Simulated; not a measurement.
# Na2Ta2Ge2O10, r2SCAN: a self-consistent calculation at fixed positions

Program: an electronic-structure code (development build), plane waves with its own PAW datasets. The cell is strained, with displaced atoms. It was generated, and needn't be a real material.

## Input

Lengths are in Å, energies in eV and positions fractional. Keys for the starting density, mixing and convergence are left out.

```yaml
crystal:
  lattice:
    - [3.483053, 4.66124, -0.005268]
    - [3.508959, -4.681117, 0.08487]
    - [3.102929, 0.058873, -6.881082]
  atoms:
    - { symbol: Na, position: [0.316134, 0.665355, 0.251352] }
    - { symbol: Na, position: [0.678223, 0.32652, 0.74562] }
    - { symbol: Ta, position: [0.995359, 0.006128, 0.004767] }
    - { symbol: Ta, position: [0.014996, 0.996298, 0.500587] }
    - { symbol: Ge, position: [0.318855, 0.679982, 0.749809] }
    - { symbol: Ge, position: [0.685839, 0.327795, 0.240775] }
    - { symbol: O, position: [0.065627, 0.93574, 0.243772] }
    - { symbol: O, position: [0.936435, 0.063984, 0.748607] }
    - { symbol: O, position: [0.638438, 0.762312, 0.589412] }
    - { symbol: O, position: [0.238424, 0.365459, 0.919687] }
    - { symbol: O, position: [0.369766, 0.253013, 0.409937] }
    - { symbol: O, position: [0.7534, 0.63499, 0.090756] }
    - { symbol: O, position: [0.299511, 0.888934, 0.894764] }
    - { symbol: O, position: [0.101349, 0.696211, 0.61875] }
    - { symbol: O, position: [0.693969, 0.113492, 0.11213] }
    - { symbol: O, position: [0.899226, 0.304281, 0.384883] }
kpoints:
  mp_grid: { grid: [4, 4, 3], shift: [0.0, 0.0, 0.0] }
magnetization:
  spin_polarized: false
scf:
  occupations: { method: gaussian, width: 0.0378 }
  lower_state_search: "off"
hamiltonian:
  pseudopotentials: { kind: paw }
  xc: r2scan
basis:
  ecutwfc: 500
```

## Result

- Free energy: -37170.1761 eV per cell, -2323.1360 eV per atom (its zero depends on the PAW datasets)
- Energy extrapolated to zero smearing: -37170.1761 eV per cell
- Valence electrons: 132
- k-points at the start of the run: 26
- Spin: not polarised

Electrons near each atom are the smooth valence density's integral over a sphere (radii in Å: Na 1.40, Ta 1.40, Ge 1.40, O 0.95). The spheres may overlap, only waves up to 11 Å⁻¹ are summed, and the values aren't ionic charges.

| Atom | Electrons |
|---|---|
| Na 1 | 8.23 |
| Na 2 | 8.22 |
| Ta 3 | 11.43 |
| Ta 4 | 11.38 |
| Ge 5 | 14.23 |
| Ge 6 | 14.44 |
| O 7 | 5.81 |
| O 8 | 5.79 |
| O 9 | 5.75 |
| O 10 | 5.74 |
| O 11 | 5.76 |
| O 12 | 5.77 |
| O 13 | 5.72 |
| O 14 | 5.76 |
| O 15 | 5.79 |
| O 16 | 5.70 |

Long-wave Fourier components of the smooth valence density, as its integral over the cell times exp(-iG·r), in electrons:

| h k l | d, Å | Re | Im |
|---|---|---|---|
| 0 0 1 | 6.915 | 1.13 | -0.72 |
| 0 1 0 | 5.316 | 9.33 | -0.16 |
| 1 0 0 | 5.251 | 12.0 | -0.52 |
| 1 0 1 | 5.098 | 12.3 | 0.64 |
| 0 1 1 | 5.076 | -13.4 | 0.11 |
| 1 -1 0 | 4.670 | -0.49 | -0.42 |
| 1 -1 1 | 3.906 | -13.0 | 0.10 |
| 1 -1 -1 | 3.836 | 11.6 | 1.34 |
| 0 1 -1 | 3.681 | 16.6 | -1.72 |
| 1 0 -1 | 3.631 | -15.5 | 0.94 |
| 1 1 1 | 3.488 | 0.69 | -0.25 |
| 1 0 2 | 3.481 | 37.1 | -1.20 |
| 0 0 2 | 3.458 | -17.7 | -2.81 |
| 0 1 2 | 3.449 | 36.4 | -1.07 |

This state isn't known to be the ground state.
